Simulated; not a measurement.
# Gd3BeP, a composed functional: a self-consistent calculation at fixed positions

Program: an electronic-structure code (development build), plane waves with its own PAW datasets. The cell is a known structure type with other elements put in, at an estimated volume. It was generated, and needn't be a real material.

## Input

Lengths are in Å, energies in eV and positions fractional. Keys for the starting density, mixing and convergence are left out.

```yaml
crystal:
  lattice:
    - [4.86400315, 0.0, 0.0]
    - [0.0, 4.86400315, 0.0]
    - [0.0, 0.0, 4.86400315]
  atoms:
    - { symbol: Gd, position: [0.0, 0.5, 0.5] }
    - { symbol: Gd, position: [0.5, 0.0, 0.5] }
    - { symbol: Gd, position: [0.5, 0.5, 0.0] }
    - { symbol: Be, position: [0.5, 0.5, 0.5] }
    - { symbol: P, position: [0.0, 0.0, 0.0] }
kpoints:
  mp_grid: { grid: [4, 4, 4], shift: [0.5, 0.5, 0.5] }
magnetization:
  spin_polarized: false
scf:
  occupations: { method: gaussian, width: 0.1205 }
  lower_state_search: "off"
hamiltonian:
  pseudopotentials: { kind: paw }
  xc: { exchange: { rpbe: 0.63, slater: 0.37 }, correlation: vwn5 }
basis:
  ecutwfc: 420
```

## Result

- Free energy: -28759.6869 eV per cell, -5751.9374 eV per atom (its zero depends on the PAW datasets)
- Energy extrapolated to zero smearing: -28759.3487 eV per cell
- Valence electrons: 61
- k-points at the start of the run: 4
- Spin: not polarised

Electrons near each atom are the smooth valence density's integral over a sphere (radii in Å: Gd 1.40, Be 1.31, P 1.39). The spheres may overlap, only waves up to 11 Å⁻¹ are summed, and the values aren't ionic charges.

| Atom | Electrons |
|---|---|
| Gd 1 | 16.06 |
| Gd 2 | 16.06 |
| Gd 3 | 16.06 |
| Be 4 | 2.64 |
| P 5 | 4.25 |

Long-wave Fourier components of the smooth valence density, as its integral over the cell times exp(-iG·r), in electrons:

| h k l | d, Å | Re | Im |
|---|---|---|---|
| 0 0 1 | 4.864 | -12.2 | 0.00 |
| 0 1 0 | 4.864 | -12.2 | 0.00 |
| 1 0 0 | 4.864 | -12.2 | 0.00 |
| 0 1 1 | 3.439 | -8.27 | 0.00 |
| 0 1 -1 | 3.439 | -8.27 | 0.00 |
| 1 0 1 | 3.439 | -8.27 | 0.00 |
| 1 0 -1 | 3.439 | -8.27 | 0.00 |
| 1 1 0 | 3.439 | -8.27 | 0.00 |
| 1 -1 0 | 3.439 | -8.27 | 0.00 |
| 1 1 1 | 2.808 | 30.9 | 0.00 |
| 1 1 -1 | 2.808 | 30.9 | 0.00 |
| 1 -1 1 | 2.808 | 30.9 | 0.00 |
| 1 -1 -1 | 2.808 | 30.9 | 0.00 |
| 0 0 2 | 2.432 | 27.0 | 0.00 |

A later search on this cell and these settings reached a state 8.2 meV per atom lower, so the state above isn't the ground state.
